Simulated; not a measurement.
# O8C2Mn2, PBEsol: a self-consistent calculation at fixed positions

Program: an electronic-structure code (development build), plane waves with its own PAW datasets. The cell is a crystal's, with a point defect. It was generated, and needn't be a real material.

## Input

Lengths are in Å, energies in eV and positions fractional. Keys for the starting density, mixing and convergence are left out.

```yaml
crystal:
  lattice:
    - [4.399753, -0.009029, -0.056795]
    - [-0.010588, 5.309608, -0.171873]
    - [-0.284308, -0.154402, 4.71895]
  atoms:
    - { symbol: O, position: [0.013533, 0.129452, 0.301423] }
    - { symbol: C, position: [0.024188, 0.855507, 0.758739] }
    - { symbol: Mn, position: [0.539616, 0.674522, 0.219469] }
    - { symbol: Mn, position: [0.502094, 0.311628, 0.780237] }
    - { symbol: O, position: [0.187605, 0.150159, 0.945201] }
    - { symbol: O, position: [0.766501, 0.072004, 0.51882] }
    - { symbol: O, position: [0.771146, 0.903251, 0.04051] }
    - { symbol: O, position: [0.205109, 0.88596, 0.446504] }
    - { symbol: O, position: [0.291733, 0.360041, 0.408999] }
    - { symbol: O, position: [0.751594, 0.414717, 0.144674] }
    - { symbol: C, position: [0.713581, 0.646343, 0.598263] }
    - { symbol: O, position: [0.318648, 0.6414, 0.862709] }
kpoints:
  mp_grid: { grid: [4, 4, 4], shift: [0.0, 0.0, 0.0] }
magnetization:
  spin_polarized: false
scf:
  occupations: { method: fermi_dirac, width: 0.0795 }
  lower_state_search: "off"
hamiltonian:
  pseudopotentials: { kind: paw }
  xc: pbesol
basis:
  ecutwfc: 420
```

## Result

- Free energy: -12690.0832 eV per cell, -1057.5069 eV per atom (its zero depends on the PAW datasets)
- Energy extrapolated to zero smearing: -12689.9734 eV per cell
- Valence electrons: 86
- k-points at the start of the run: 36
- Spin: not polarised

Electrons near each atom are the smooth valence density's integral over a sphere (radii in Å: O 0.95, C 1.06, Mn 1.40). The spheres may overlap, only waves up to 11 Å⁻¹ are summed, and the values aren't ionic charges.

| Atom | Electrons |
|---|---|
| O 1 | 5.33 |
| C 2 | 3.37 |
| Mn 3 | 15.96 |
| Mn 4 | 15.08 |
| O 5 | 5.47 |
| O 6 | 5.47 |
| O 7 | 5.50 |
| O 8 | 5.45 |
| O 9 | 5.44 |
| O 10 | 5.58 |
| C 11 | 3.40 |
| O 12 | 5.58 |

Long-wave Fourier components of the smooth valence density, as its integral over the cell times exp(-iG·r), in electrons:

| h k l | d, Å | Re | Im |
|---|---|---|---|
| 0 1 0 | 5.301 | -2.34 | -2.07 |
| 0 0 1 | 4.707 | 2.91 | -3.75 |
| 1 0 0 | 4.388 | -15.9 | 1.28 |
| 0 1 -1 | 3.640 | -15.0 | 1.13 |
| 0 1 1 | 3.411 | 5.83 | 1.81 |
| 1 -1 0 | 3.394 | 21.9 | 2.50 |
| 1 1 0 | 3.366 | 15.2 | -1.83 |
| 1 0 -1 | 3.334 | -10.6 | 5.87 |
| 1 0 1 | 3.099 | 1.76 | -0.66 |
| 1 1 -1 | 2.874 | 20.8 | -4.93 |
| 1 -1 -1 | 2.773 | -11.9 | 4.31 |
| 1 -1 1 | 2.734 | 18.4 | -4.25 |
| 0 2 0 | 2.651 | -9.90 | -0.75 |
| 1 1 1 | 2.620 | -23.0 | -1.83 |

This state isn't known to be the ground state.
